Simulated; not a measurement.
# Pt4Pb8, PBEsol: a self-consistent calculation at fixed positions

Program: an electronic-structure code (development build), plane waves with its own PAW datasets. The cell is a known structure type with other elements put in, then strained and with its atoms displaced. It was generated, and needn't be a real material.

## Input

Lengths are in Å, energies in eV and positions fractional. Keys for the starting density, mixing and convergence are left out.

```yaml
crystal:
  lattice:
    - [6.671214, -0.125724, -0.022904]
    - [-0.125724, 6.827741, -0.193443]
    - [-0.022904, -0.193443, 6.881311]
  atoms:
    - { symbol: Pt, position: [0.005781, 0.008938, 0.994891] }
    - { symbol: Pt, position: [0.500463, 0.99746, 0.502868] }
    - { symbol: Pt, position: [0.495944, 0.501712, 0.007078] }
    - { symbol: Pt, position: [0.993754, 0.484303, 0.495557] }
    - { symbol: Pb, position: [0.377869, 0.386565, 0.371033] }
    - { symbol: Pb, position: [0.134661, 0.636672, 0.854412] }
    - { symbol: Pb, position: [0.885904, 0.128068, 0.618141] }
    - { symbol: Pb, position: [0.60626, 0.890983, 0.116814] }
    - { symbol: Pb, position: [0.6041, 0.6298, 0.636166] }
    - { symbol: Pb, position: [0.870031, 0.393986, 0.127612] }
    - { symbol: Pb, position: [0.119804, 0.879136, 0.389901] }
    - { symbol: Pb, position: [0.379744, 0.121749, 0.875866] }
kpoints:
  mp_grid: { grid: [3, 3, 3], shift: [0.0, 0.5, 0.5] }
magnetization:
  spin_polarized: false
scf:
  occupations: { method: fermi_dirac }
  lower_state_search: "off"
hamiltonian:
  pseudopotentials: { kind: paw }
  xc: pbesol
basis:
  ecutwfc: 420
```

## Result

- Free energy: -143574.8155 eV per cell, -11964.5680 eV per atom (its zero depends on the PAW datasets)
- Energy extrapolated to zero smearing: -143574.7182 eV per cell
- Valence electrons: 184
- k-points at the start of the run: 14
- Spin: not polarised

Electrons near each atom are the smooth valence density's integral over a sphere (radii in Å: Pt 1.40, Pb 1.40). The spheres may overlap, only waves up to 11 Å⁻¹ are summed, and the values aren't ionic charges.

| Atom | Electrons |
|---|---|
| Pt 1 | 16.92 |
| Pt 2 | 16.99 |
| Pt 3 | 17.01 |
| Pt 4 | 17.02 |
| Pb 5 | 12.06 |
| Pb 6 | 12.04 |
| Pb 7 | 12.11 |
| Pb 8 | 12.06 |
| Pb 9 | 12.06 |
| Pb 10 | 12.05 |
| Pb 11 | 12.06 |
| Pb 12 | 12.11 |

Long-wave Fourier components of the smooth valence density, as its integral over the cell times exp(-iG·r), in electrons:

| h k l | d, Å | Re | Im |
|---|---|---|---|
| 0 0 1 | 6.873 | -1.15 | 1.77 |
| 0 1 0 | 6.816 | 0.47 | -0.62 |
| 1 0 0 | 6.668 | -2.37 | -2.71 |
| 0 1 -1 | 4.983 | 2.87 | -2.23 |
| 1 -1 0 | 4.858 | -1.68 | 2.31 |
| 1 0 -1 | 4.806 | -5.19 | -0.60 |
| 1 0 1 | 4.766 | -1.56 | 0.59 |
| 0 1 1 | 4.708 | -2.01 | 2.92 |
| 1 1 0 | 4.679 | 2.50 | -4.29 |
| 1 -1 1 | 4.033 | 24.9 | -1.90 |
| 1 1 -1 | 3.951 | 24.1 | -1.35 |
| 1 -1 -1 | 3.905 | 27.0 | -2.65 |
| 1 1 1 | 3.790 | 23.9 | 1.95 |
| 0 0 2 | 3.436 | 48.0 | -0.32 |

This state isn't known to be the ground state.
